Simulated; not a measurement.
# Zr3SbOMn2As2, PBE: a self-consistent calculation at fixed positions

Program: an electronic-structure code (development build), plane waves with its own PAW datasets. The cell is a stack of two films. It was generated, and needn't be a real material.

## Input

Lengths are in Å, energies in eV and positions fractional. Keys for the starting density, mixing and convergence are left out.

```yaml
crystal:
  lattice:
    - [4.223402, 0.129178, -0.075032]
    - [-0.189758, -6.054537, -0.022832]
    - [-0.13691, 0.028361, 7.387906]
  atoms:
    - { symbol: Zr, position: [0.977869, 0.246002, 0.355057] }
    - { symbol: Zr, position: [0.977509, 0.730627, 0.357615] }
    - { symbol: Zr, position: [0.446107, 0.983693, 0.110614] }
    - { symbol: Sb, position: [0.470248, 0.507726, 0.111149] }
    - { symbol: O, position: [0.970438, 0.987428, 0.124986] }
    - { symbol: Mn, position: [0.487969, 0.70882, 0.731738] }
    - { symbol: Mn, position: [0.490174, 0.24883, 0.738009] }
    - { symbol: As, position: [0.993706, 0.980095, 0.868368] }
    - { symbol: As, position: [0.955628, 0.473659, 0.628427] }
kpoints:
  mp_grid: { grid: [4, 3, 3], shift: [0.0, 0.0, 0.5] }
magnetization:
  spin_polarized: false
scf:
  occupations: { method: cold, width: 0.0296 }
  lower_state_search: "off"
hamiltonian:
  pseudopotentials: { kind: paw }
  xc: pbe
basis:
  ecutwfc: 420
```

## Result

- Free energy: -37110.8420 eV per cell, -4123.4269 eV per atom (its zero depends on the PAW datasets)
- Energy extrapolated to zero smearing: -37110.8413 eV per cell
- Valence electrons: 117
- k-points at the start of the run: 19
- Spin: not polarised

Electrons near each atom are the smooth valence density's integral over a sphere (radii in Å: Zr 1.40, Sb 1.40, O 0.95, Mn 1.40, As 1.40). The spheres may overlap, only waves up to 11 Å⁻¹ are summed, and the values aren't ionic charges.

| Atom | Electrons |
|---|---|
| Zr 1 | 10.12 |
| Zr 2 | 10.09 |
| Zr 3 | 10.34 |
| Sb 4 | 13.16 |
| O 5 | 5.84 |
| Mn 6 | 14.09 |
| Mn 7 | 14.11 |
| As 8 | 14.23 |
| As 9 | 14.36 |

Long-wave Fourier components of the smooth valence density, as its integral over the cell times exp(-iG·r), in electrons:

| h k l | d, Å | Re | Im |
|---|---|---|---|
| 0 0 1 | 7.384 | 6.49 | 12.3 |
| 0 1 0 | 6.046 | -1.97 | 1.01 |
| 0 1 -1 | 4.699 | 17.2 | 7.34 |
| 0 1 1 | 4.657 | 20.9 | -0.57 |
| 1 0 0 | 4.215 | 1.42 | 0.53 |
| 1 0 -1 | 3.720 | -14.9 | 4.91 |
| 0 0 2 | 3.692 | -24.4 | -12.3 |
| 1 0 1 | 3.604 | -17.5 | -16.1 |
| 1 -1 0 | 3.563 | 9.51 | -1.27 |
| 1 1 0 | 3.361 | 10.9 | -2.86 |
| 1 -1 -1 | 3.241 | 17.4 | 2.66 |
| 1 -1 1 | 3.177 | 22.3 | -1.12 |
| 0 1 -2 | 3.164 | 2.60 | -18.1 |
| 0 1 2 | 3.138 | 0.97 | 19.7 |

This state isn't known to be the ground state.
